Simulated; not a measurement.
# Rb3IGe2S6, a composed functional: a self-consistent calculation at fixed positions

Program: an electronic-structure code (development build), plane waves with its own PAW datasets. The cell is a crystal's, with a point defect. It was generated, and needn't be a real material.

## Input

Lengths are in Å, energies in eV and positions fractional. Keys for the starting density, mixing and convergence are left out.

```yaml
crystal:
  lattice:
    - [0.06223, 6.981914, -0.000899]
    - [6.825355, -3.430377, 0.071876]
    - [1.149636, 3.502606, -7.772465]
  atoms:
    - { symbol: Rb, position: [0.891912, 0.581448, 0.808675] }
    - { symbol: I, position: [0.132264, 0.448072, 0.154984] }
    - { symbol: Rb, position: [0.254337, 0.171488, 0.662836] }
    - { symbol: Rb, position: [0.689884, 0.820834, 0.378054] }
    - { symbol: Ge, position: [0.418538, 0.0359, 0.200117] }
    - { symbol: Ge, position: [0.557608, 0.95291, 0.81098] }
    - { symbol: S, position: [0.733159, 0.988542, 0.995608] }
    - { symbol: S, position: [0.268282, 0.992575, 0.006392] }
    - { symbol: S, position: [0.573325, 0.358532, 0.231584] }
    - { symbol: S, position: [0.469464, 0.661939, 0.764681] }
    - { symbol: S, position: [0.186676, 0.826458, 0.405834] }
    - { symbol: S, position: [0.763906, 0.174129, 0.599091] }
kpoints:
  mp_grid: { grid: [3, 3, 3], shift: [0.0, 0.5, 0.5] }
magnetization:
  spin_polarized: false
scf:
  occupations: { method: fermi_dirac, width: 0.012 }
  lower_state_search: "off"
hamiltonian:
  pseudopotentials: { kind: paw }
  xc: { exchange: { slater: 0.21, rpbe: 0.79 }, correlation: lyp }
basis:
  ecutwfc: 420
```

## Result

- Free energy: -31130.4846 eV per cell, -2594.2070 eV per atom (its zero depends on the PAW datasets)
- Energy extrapolated to zero smearing: -31130.4820 eV per cell
- Valence electrons: 108
- k-points at the start of the run: 14
- Spin: not polarised

Electrons near each atom are the smooth valence density's integral over a sphere (radii in Å: Rb 1.40, I 1.40, Ge 1.40, S 1.32). The spheres may overlap, only waves up to 11 Å⁻¹ are summed, and the values aren't ionic charges.

| Atom | Electrons |
|---|---|
| Rb 1 | 7.44 |
| I 2 | 14.91 |
| Rb 3 | 7.46 |
| Rb 4 | 7.47 |
| Ge 5 | 13.48 |
| Ge 6 | 13.71 |
| S 7 | 5.37 |
| S 8 | 5.49 |
| S 9 | 5.17 |
| S 10 | 5.40 |
| S 11 | 5.49 |
| S 12 | 5.41 |

Long-wave Fourier components of the smooth valence density, as its integral over the cell times exp(-iG·r), in electrons:

| h k l | d, Å | Re | Im |
|---|---|---|---|
| 0 0 1 | 7.783 | 13.7 | -4.69 |
| 0 1 0 | 6.796 | 19.5 | 0.73 |
| 1 0 1 | 5.931 | -17.1 | -8.97 |
| 1 -1 0 | 5.853 | -21.9 | 6.54 |
| 1 0 0 | 5.684 | -17.6 | -6.81 |
| 1 -1 1 | 5.620 | -16.3 | 8.35 |
| 0 1 1 | 5.491 | -6.48 | 4.65 |
| 0 1 -1 | 4.814 | 5.72 | -7.84 |
| 1 0 2 | 4.119 | -4.16 | -3.13 |
| 1 -1 -1 | 4.092 | -6.17 | 0.70 |
| 0 0 2 | 3.892 | -24.3 | -6.30 |
| 1 0 -1 | 3.878 | 11.3 | -1.82 |
| 1 -1 2 | 3.859 | 10.4 | 4.13 |
| 1 1 1 | 3.821 | -7.39 | 4.54 |

This state isn't known to be the ground state.
